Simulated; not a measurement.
# S4Na6Pd2, a composed functional: a self-consistent calculation at fixed positions

Program: an electronic-structure code (development build), plane waves with its own PAW datasets. The cell is a known structure type with other elements put in, then strained and with its atoms displaced. It was generated, and needn't be a real material.

## Input

Lengths are in Å, energies in eV and positions fractional. Keys for the starting density, mixing and convergence are left out.

```yaml
crystal:
  lattice:
    - [3.699241, 2.121394, 5.268174]
    - [-3.664619, 2.089556, 5.257036]
    - [-0.010262, -4.181717, 5.25103]
  atoms:
    - { symbol: S, position: [0.141873, 0.153119, 0.139439] }
    - { symbol: S, position: [0.365455, 0.349173, 0.382965] }
    - { symbol: S, position: [0.853586, 0.867837, 0.878466] }
    - { symbol: S, position: [0.646217, 0.632255, 0.653977] }
    - { symbol: Na, position: [0.989383, 0.534253, 0.229093] }
    - { symbol: Na, position: [0.266053, 0.966779, 0.539009] }
    - { symbol: Na, position: [0.537575, 0.224482, 0.993923] }
    - { symbol: Na, position: [0.026952, 0.452746, 0.761496] }
    - { symbol: Na, position: [0.754193, 0.038709, 0.471033] }
    - { symbol: Na, position: [0.486465, 0.775663, 0.012622] }
    - { symbol: Pd, position: [0.002472, 0.984147, 0.002676] }
    - { symbol: Pd, position: [0.508203, 0.507487, 0.479151] }
kpoints:
  mp_grid: { grid: [3, 3, 3], shift: [0.0, 0.0, 0.5] }
magnetization:
  spin_polarized: false
scf:
  occupations: { method: cold, width: 0.1302 }
  lower_state_search: "off"
hamiltonian:
  pseudopotentials: { kind: paw }
  xc: { exchange: pbe, correlation: pbe }
basis:
  ecutwfc: 420
```

## Result

- Free energy: -26479.9726 eV per cell, -2206.6644 eV per atom (its zero depends on the PAW datasets)
- Energy extrapolated to zero smearing: -26479.9664 eV per cell
- Valence electrons: 114
- k-points at the start of the run: 14
- Spin: not polarised

Electrons near each atom are the smooth valence density's integral over a sphere (radii in Å: S 1.32, Na 1.40, Pd 1.40). The spheres may overlap, only waves up to 11 Å⁻¹ are summed, and the values aren't ionic charges.

| Atom | Electrons |
|---|---|
| S 1 | 5.40 |
| S 2 | 5.57 |
| S 3 | 5.68 |
| S 4 | 5.38 |
| Na 5 | 8.43 |
| Na 6 | 8.39 |
| Na 7 | 8.41 |
| Na 8 | 8.40 |
| Na 9 | 8.38 |
| Na 10 | 8.44 |
| Pd 11 | 17.63 |
| Pd 12 | 17.53 |

Long-wave Fourier components of the smooth valence density, as its integral over the cell times exp(-iG·r), in electrons:

| h k l | d, Å | Re | Im |
|---|---|---|---|
| 1 0 0 | 5.923 | -0.62 | 1.31 |
| 0 1 0 | 5.873 | 2.59 | 0.64 |
| 0 0 1 | 5.833 | 2.40 | -1.77 |
| 1 1 1 | 5.259 | 0.02 | 0.70 |
| 0 1 1 | 4.949 | 17.6 | 3.61 |
| 1 0 1 | 4.939 | 19.3 | 2.01 |
| 1 1 0 | 4.925 | 13.8 | -0.28 |
| 1 -1 0 | 3.682 | 19.2 | 0.06 |
| 1 0 -1 | 3.656 | 23.7 | -0.45 |
| 0 1 -1 | 3.629 | 23.6 | 0.14 |
| 2 1 1 | 3.361 | 24.7 | -0.35 |
| 1 2 1 | 3.346 | 20.1 | 2.02 |
| 1 1 2 | 3.336 | 22.2 | 6.33 |
| 1 -1 -1 | 3.123 | -0.44 | 0.72 |

This state isn't known to be the ground state.
